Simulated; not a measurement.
# Dy2Br11Li2Rb4, revPBE: a self-consistent calculation at fixed positions

Program: an electronic-structure code (development build), plane waves with its own PAW datasets. The cell is a crystal's, with a point defect. It was generated, and needn't be a real material.

## Input

Lengths are in Å, energies in eV and positions fractional. Keys for the starting density, mixing and convergence are left out.

```yaml
crystal:
  lattice:
    - [-3.998298, 11.661828, 5.534622]
    - [7.814505, -0.066486, 0.01212]
    - [3.865326, 3.873739, -5.59908]
  atoms:
    - { symbol: Dy, position: [0.99759, 0.003808, 0.995793] }
    - { symbol: Dy, position: [0.514485, 0.98789, 0.515877] }
    - { symbol: Br, position: [0.119723, 0.245244, 0.628026] }
    - { symbol: Br, position: [0.616168, 0.255612, 0.102225] }
    - { symbol: Br, position: [0.376276, 0.740874, 0.881752] }
    - { symbol: Br, position: [0.867534, 0.720129, 0.382316] }
    - { symbol: Li, position: [0.248172, 0.508307, 0.250419] }
    - { symbol: Li, position: [0.744274, 0.489673, 0.764631] }
    - { symbol: Br, position: [0.125943, 0.242794, 0.110989] }
    - { symbol: Br, position: [0.624703, 0.2342, 0.634274] }
    - { symbol: Br, position: [0.134457, 0.755087, 0.128002] }
    - { symbol: Br, position: [0.625588, 0.751681, 0.624729] }
    - { symbol: Br, position: [0.871524, 0.752099, 0.882314] }
    - { symbol: Br, position: [0.384577, 0.280376, 0.356963] }
    - { symbol: Br, position: [0.874906, 0.261088, 0.861902] }
    - { symbol: Rb, position: [0.382601, 0.276228, 0.865549] }
    - { symbol: Rb, position: [0.870262, 0.24495, 0.390211] }
    - { symbol: Rb, position: [0.122943, 0.737304, 0.635694] }
    - { symbol: Rb, position: [0.628205, 0.743343, 0.136185] }
kpoints:
  mp_grid: { grid: [2, 3, 3], shift: [0.0, 0.5, 0.0] }
magnetization:
  spin_polarized: false
scf:
  occupations: { method: gaussian, width: 0.2012 }
  lower_state_search: "off"
hamiltonian:
  pseudopotentials: { kind: paw }
  xc: revpbe
basis:
  ecutwfc: 420
```

## Result

- Free energy: -65415.4233 eV per cell, -3442.9170 eV per atom (its zero depends on the PAW datasets)
- Energy extrapolated to zero smearing: -65414.7325 eV per cell
- Valence electrons: 159
- k-points at the start of the run: 10
- Spin: not polarised

Electrons near each atom are the smooth valence density's integral over a sphere (radii in Å: Dy 1.40, Br 1.40, Li 1.40, Rb 1.40). The spheres may overlap, only waves up to 11 Å⁻¹ are summed, and the values aren't ionic charges.

| Atom | Electrons |
|---|---|
| Dy 1 | 17.90 |
| Dy 2 | 17.96 |
| Br 3 | 6.14 |
| Br 4 | 6.13 |
| Br 5 | 6.13 |
| Br 6 | 6.12 |
| Li 7 | 2.41 |
| Li 8 | 2.50 |
| Br 9 | 6.17 |
| Br 10 | 6.18 |
| Br 11 | 6.12 |
| Br 12 | 6.20 |
| Br 13 | 6.16 |
| Br 14 | 6.10 |
| Br 15 | 6.14 |
| Rb 16 | 7.43 |
| Rb 17 | 7.43 |
| Rb 18 | 7.43 |
| Rb 19 | 7.43 |

Long-wave Fourier components of the smooth valence density, as its integral over the cell times exp(-iG·r), in electrons:

| h k l | d, Å | Re | Im |
|---|---|---|---|
| 1 0 0 | 12.707 | 3.59 | 7.77 |
| 0 0 1 | 6.740 | 5.39 | 8.27 |
| 1 -1 0 | 6.717 | 5.00 | 0.06 |
| 0 1 1 | 6.624 | -2.08 | 4.71 |
| 0 1 0 | 6.413 | 26.4 | -5.13 |
| 1 0 1 | 6.403 | 27.9 | -8.61 |
| 1 -1 -1 | 6.395 | 33.1 | 4.86 |
| 2 0 0 | 6.354 | 30.2 | -8.85 |
| 1 0 -1 | 5.589 | 27.7 | -2.73 |
| 2 -1 0 | 5.556 | 27.1 | -3.71 |
| 1 1 1 | 5.462 | 38.7 | -0.24 |
| 2 -1 -1 | 5.097 | 5.02 | -0.13 |
| 1 1 0 | 5.073 | -2.23 | 4.98 |
| 2 0 1 | 5.053 | -2.68 | 9.10 |

This state isn't known to be the ground state.
